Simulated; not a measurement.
# Ba2Ag4O4, PBE: a self-consistent calculation at fixed positions

Program: an electronic-structure code (development build), plane waves with its own PAW datasets. The cell is a known structure type with other elements put in, at an estimated volume. It was generated, and needn't be a real material.

## Input

Lengths are in Å, energies in eV and positions fractional. Keys for the starting density, mixing and convergence are left out.

```yaml
crystal:
  lattice:
    - [0.0, 6.047491, 0.0]
    - [6.047491, 0.0, 0.0]
    - [3.023745, 3.023745, -5.318241]
  atoms:
    - { symbol: Ba, position: [0.875, 0.125, 0.75] }
    - { symbol: Ba, position: [0.125, 0.875, 0.25] }
    - { symbol: Ag, position: [0.5, 0.5, 0.0] }
    - { symbol: Ag, position: [0.5, 0.0, 0.5] }
    - { symbol: Ag, position: [0.0, 0.5, 0.0] }
    - { symbol: Ag, position: [0.5, 0.5, 0.5] }
    - { symbol: O, position: [0.385, 0.135, 0.73] }
    - { symbol: O, position: [0.135, 0.385, 0.23] }
    - { symbol: O, position: [0.615, 0.865, 0.27] }
    - { symbol: O, position: [0.865, 0.615, 0.77] }
kpoints:
  mp_grid: { grid: [4, 4, 4], shift: [0.0, 0.0, 0.0] }
magnetization:
  spin_polarized: false
scf:
  occupations: { method: fermi_dirac }
  lower_state_search: "off"
hamiltonian:
  pseudopotentials: { kind: paw }
  xc: pbe
basis:
  ecutwfc: 420
```

## Result

- Free energy: -44531.4908 eV per cell, -4453.1491 eV per atom (its zero depends on the PAW datasets)
- Energy extrapolated to zero smearing: -44531.4908 eV per cell
- Valence electrons: 120
- k-points at the start of the run: 13
- Spin: not polarised

Electrons near each atom are the smooth valence density's integral over a sphere (radii in Å: Ba 1.40, Ag 1.40, O 0.95). The spheres may overlap, only waves up to 11 Å⁻¹ are summed, and the values aren't ionic charges.

| Atom | Electrons |
|---|---|
| Ba 1 | 7.34 |
| Ba 2 | 7.34 |
| Ag 3 | 18.45 |
| Ag 4 | 18.45 |
| Ag 5 | 18.45 |
| Ag 6 | 18.45 |
| O 7 | 5.68 |
| O 8 | 5.68 |
| O 9 | 5.68 |
| O 10 | 5.68 |

Long-wave Fourier components of the smooth valence density, as its integral over the cell times exp(-iG·r), in electrons:

| h k l | d, Å | Re | Im |
|---|---|---|---|
| 0 1 0 | 5.257 | -24.4 | 0.00 |
| 0 1 1 | 5.257 | -24.4 | 0.00 |
| 1 0 0 | 5.257 | -24.4 | 0.00 |
| 1 0 1 | 5.257 | 24.4 | 0.00 |
| 1 1 0 | 3.333 | -10.7 | 0.00 |
| 1 -1 1 | 3.333 | 10.7 | 0.00 |
| 1 -1 -1 | 3.333 | -10.7 | 0.00 |
| 1 1 2 | 3.333 | 10.7 | 0.00 |
| 0 1 2 | 3.059 | -32.7 | 0.00 |
| 0 1 -1 | 3.059 | -32.7 | 0.00 |
| 1 0 2 | 3.059 | -32.7 | 0.00 |
| 1 0 -1 | 3.059 | 32.7 | 0.00 |
| 0 2 1 | 3.024 | 25.0 | 0.00 |
| 2 0 1 | 3.024 | -25.0 | 0.00 |

This state isn't known to be the ground state.
